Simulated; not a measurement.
# K2YMoO6, ωPBEh: a self-consistent calculation at fixed positions

Program: an electronic-structure code (development build), plane waves with its own PAW datasets. The cell is a known structure type with other elements put in, at an estimated volume. It was generated, and needn't be a real material.

## Input

Lengths are in Å, energies in eV and positions fractional. Keys for the starting density, mixing and convergence are left out.

```yaml
crystal:
  lattice:
    - [0.0, 4.225361, 4.225361]
    - [4.225361, 0.0, 4.225361]
    - [4.225361, 4.225361, 0.0]
  atoms:
    - { symbol: K, position: [0.25, 0.25, 0.25] }
    - { symbol: K, position: [0.75, 0.75, 0.75] }
    - { symbol: "Y", position: [0.0, 0.0, 0.0] }
    - { symbol: Mo, position: [0.5, 0.5, 0.5] }
    - { symbol: O, position: [0.72814, 0.27186, 0.27186] }
    - { symbol: O, position: [0.27186, 0.72814, 0.27186] }
    - { symbol: O, position: [0.27186, 0.72814, 0.72814] }
    - { symbol: O, position: [0.72814, 0.27186, 0.72814] }
    - { symbol: O, position: [0.27186, 0.27186, 0.72814] }
    - { symbol: O, position: [0.72814, 0.72814, 0.27186] }
kpoints:
  mp_grid: { grid: [2, 2, 2], shift: [0, 0, 0] }
magnetization:
  spin_polarized: false
scf:
  occupations: { method: fermi_dirac, width: 0.0133 }
hamiltonian:
  pseudopotentials: { kind: paw }
  xc: wpbeh
basis:
  ecutwfc: 420
```

## Result

The hybrid ran on the mesh above. Its free energy and density were then corrected to a 4×4×4 mesh, by adding the change that a PBE run showed between the two meshes.

- Free energy: -15296.4142 eV per cell, -1529.6414 eV per atom (its zero depends on the PAW datasets)
- Valence electrons: 79
- k-points at the start of the run: 3
- Spin: not polarised

Electrons near each atom are the smooth valence density's integral over a sphere (radii in Å: K 1.40, Y 1.40, Mo 1.40, O 0.95). The spheres may overlap, only waves up to 11 Å⁻¹ are summed, and the values aren't ionic charges.

| Atom | Electrons |
|---|---|
| K 1 | 7.84 |
| K 2 | 7.84 |
| Y 3 | 8.88 |
| Mo 4 | 13.50 |
| O 5 | 5.68 |
| O 6 | 5.68 |
| O 7 | 5.68 |
| O 8 | 5.68 |
| O 9 | 5.68 |
| O 10 | 5.68 |

Long-wave Fourier components of the smooth valence density, as its integral over the cell times exp(-iG·r), in electrons:

| h k l | d, Å | Re | Im |
|---|---|---|---|
| 0 0 1 | 4.879 | -7.24 | 0.00 |
| 0 1 0 | 4.879 | -7.24 | 0.00 |
| 1 0 0 | 4.879 | -7.24 | 0.00 |
| 1 1 1 | 4.879 | -7.24 | 0.00 |
| 0 1 1 | 4.225 | 14.8 | 0.00 |
| 1 0 1 | 4.225 | 14.8 | 0.00 |
| 1 1 0 | 4.225 | 14.8 | 0.00 |
| 0 1 -1 | 2.988 | 14.2 | 0.00 |
| 1 0 -1 | 2.988 | 14.2 | 0.00 |
| 1 1 2 | 2.988 | 14.2 | 0.00 |
| 1 -1 0 | 2.988 | 14.2 | 0.00 |
| 1 2 1 | 2.988 | 14.2 | 0.00 |
| 2 1 1 | 2.988 | 14.2 | 0.00 |
| 0 1 2 | 2.548 | -0.80 | 0.00 |

This state isn't known to be the ground state.
